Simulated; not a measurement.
# FeSnTi, PBE0: a self-consistent calculation at fixed positions

Program: an electronic-structure code (development build), plane waves with its own PAW datasets. The cell is strained, with displaced atoms. It was generated, and needn't be a real material.

## Input

Lengths are in Å, energies in eV and positions fractional. Keys for the starting density, mixing and convergence are left out.

```yaml
crystal:
  lattice:
    - [-0.058105, 3.059186, 3.045644]
    - [2.980289, -0.032277, 3.019817]
    - [3.040319, 3.093389, -0.092307]
  atoms:
    - { symbol: Fe, position: [0.983352, 0.025347, 0.020719], spin: 4.0 }
    - { symbol: Sn, position: [0.447722, 0.509966, 0.565728] }
    - { symbol: Ti, position: [0.304595, 0.221422, 0.213377], spin: 1.0 }
kpoints:
  mp_grid: { grid: [5, 5, 5], shift: [0, 0, 0] }
magnetization:
  spin_polarized: true
scf:
  occupations: { method: gaussian, width: 0.0702 }
hamiltonian:
  pseudopotentials: { kind: paw }
  xc: pbe0
basis:
  ecutwfc: 420
```

## Result

- Free energy: -13003.9089 eV per cell, -4334.6363 eV per atom (its zero depends on the PAW datasets)
- Energy extrapolated to zero smearing: -13003.9089 eV per cell
- Valence electrons: 42
- k-points at the start of the run: 63
- Spin: collinear
- Total spin moment of the cell: about 1.8 μB

Electrons near each atom are the smooth valence density's integral over a sphere (radii in Å: Fe 1.40, Sn 1.40, Ti 1.40). The spheres may overlap, only waves up to 11 Å⁻¹ are summed, and the values aren't ionic charges. The spin moments are the program's own, from other spheres that don't overlap.

| Atom | Electrons | Spin moment, μB |
|---|---|---|
| Fe 1 | 15.41 | 2.90 |
| Sn 2 | 12.61 | 0.00 |
| Ti 3 | 11.21 | -0.78 |

Long-wave Fourier components of the smooth valence density, as its integral over the cell times exp(-iG·r), in electrons:

| h k l | d, Å | Re | Im |
|---|---|---|---|
| 0 0 1 | 3.616 | 5.70 | -5.85 |
| 1 0 0 | 3.564 | 0.69 | -9.45 |
| 0 1 0 | 3.523 | 4.41 | -9.38 |
| 1 1 1 | 3.474 | 2.42 | 7.11 |
| 1 0 1 | 3.092 | 12.5 | -0.17 |
| 1 1 0 | 3.077 | 12.2 | 2.79 |
| 0 1 1 | 3.038 | 11.6 | -10.0 |
| 0 1 -1 | 2.205 | 20.0 | 1.45 |
| 1 0 -1 | 2.205 | 17.8 | 3.20 |
| 1 1 2 | 2.167 | 18.5 | -4.31 |
| 1 -1 0 | 2.167 | 18.7 | 1.91 |
| 2 1 1 | 2.158 | 19.8 | -1.13 |
| 1 2 1 | 2.121 | 18.9 | -2.90 |
| 1 1 -1 | 1.885 | 2.52 | -6.44 |

This state isn't known to be the ground state.
